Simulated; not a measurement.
# Ni2SmP2, PBE: a self-consistent calculation at fixed positions

Program: an electronic-structure code (development build), plane waves with its own PAW datasets. The cell matches entry 1538582 of the Crystallography Open Database, at 1.013 times its volume per atom.

## Input

Lengths are in Å, energies in eV and positions fractional. Keys for the starting density, mixing and convergence are left out.

```yaml
crystal:
  lattice:
    - [0.0, 3.935613, 0.0]
    - [3.935613, 0.0, 0.0]
    - [1.967806, 1.967806, -4.72143]
  atoms:
    - { symbol: Ni, position: [0.75, 0.25, 0.5] }
    - { symbol: Ni, position: [0.25, 0.75, 0.5] }
    - { symbol: Sm, position: [0.0, 0.0, 0.0] }
    - { symbol: P, position: [0.375, 0.375, 0.25] }
    - { symbol: P, position: [0.625, 0.625, 0.75] }
kpoints:
  mp_grid: { grid: [5, 5, 4], shift: [0.5, 0.5, 0.5] }
magnetization:
  spin_polarized: false
scf:
  occupations: { method: fermi_dirac }
  lower_state_search: "off"
hamiltonian:
  pseudopotentials: { kind: paw }
  xc: pbe
basis:
  ecutwfc: 420
```

## Result

- Free energy: -21436.0722 eV per cell, -4287.2144 eV per atom (its zero depends on the PAW datasets)
- Energy extrapolated to zero smearing: -21435.6844 eV per cell
- Valence electrons: 62
- k-points at the start of the run: 30
- Spin: not polarised

Electrons near each atom are the smooth valence density's integral over a sphere (radii in Å: Ni 1.38, Sm 1.40, P 1.39). The spheres may overlap, only waves up to 11 Å⁻¹ are summed, and the values aren't ionic charges.

| Atom | Electrons |
|---|---|
| Ni 1 | 18.07 |
| Ni 2 | 18.07 |
| Sm 3 | 13.80 |
| P 4 | 4.93 |
| P 5 | 4.93 |

Long-wave Fourier components of the smooth valence density, as its integral over the cell times exp(-iG·r), in electrons:

| h k l | d, Å | Re | Im |
|---|---|---|---|
| 0 0 1 | 4.721 | -19.8 | 0.00 |
| 1 0 0 | 3.633 | 6.73 | 0.00 |
| 0 1 0 | 3.633 | 6.73 | 0.00 |
| 0 1 1 | 3.633 | 6.73 | 0.00 |
| 1 0 1 | 3.633 | 6.73 | 0.00 |
| 1 1 1 | 2.783 | -15.4 | 0.00 |
| 1 -1 0 | 2.783 | -15.4 | 0.00 |
| 0 1 2 | 2.458 | 8.34 | 0.00 |
| 0 1 -1 | 2.458 | 8.34 | 0.00 |
| 1 0 2 | 2.458 | 8.34 | 0.00 |
| 1 0 -1 | 2.458 | 8.34 | 0.00 |
| 1 -1 -1 | 2.397 | 30.6 | 0.00 |
| 1 1 0 | 2.397 | 30.6 | 0.00 |
| 1 1 2 | 2.397 | 30.6 | 0.00 |

This state isn't known to be the ground state.
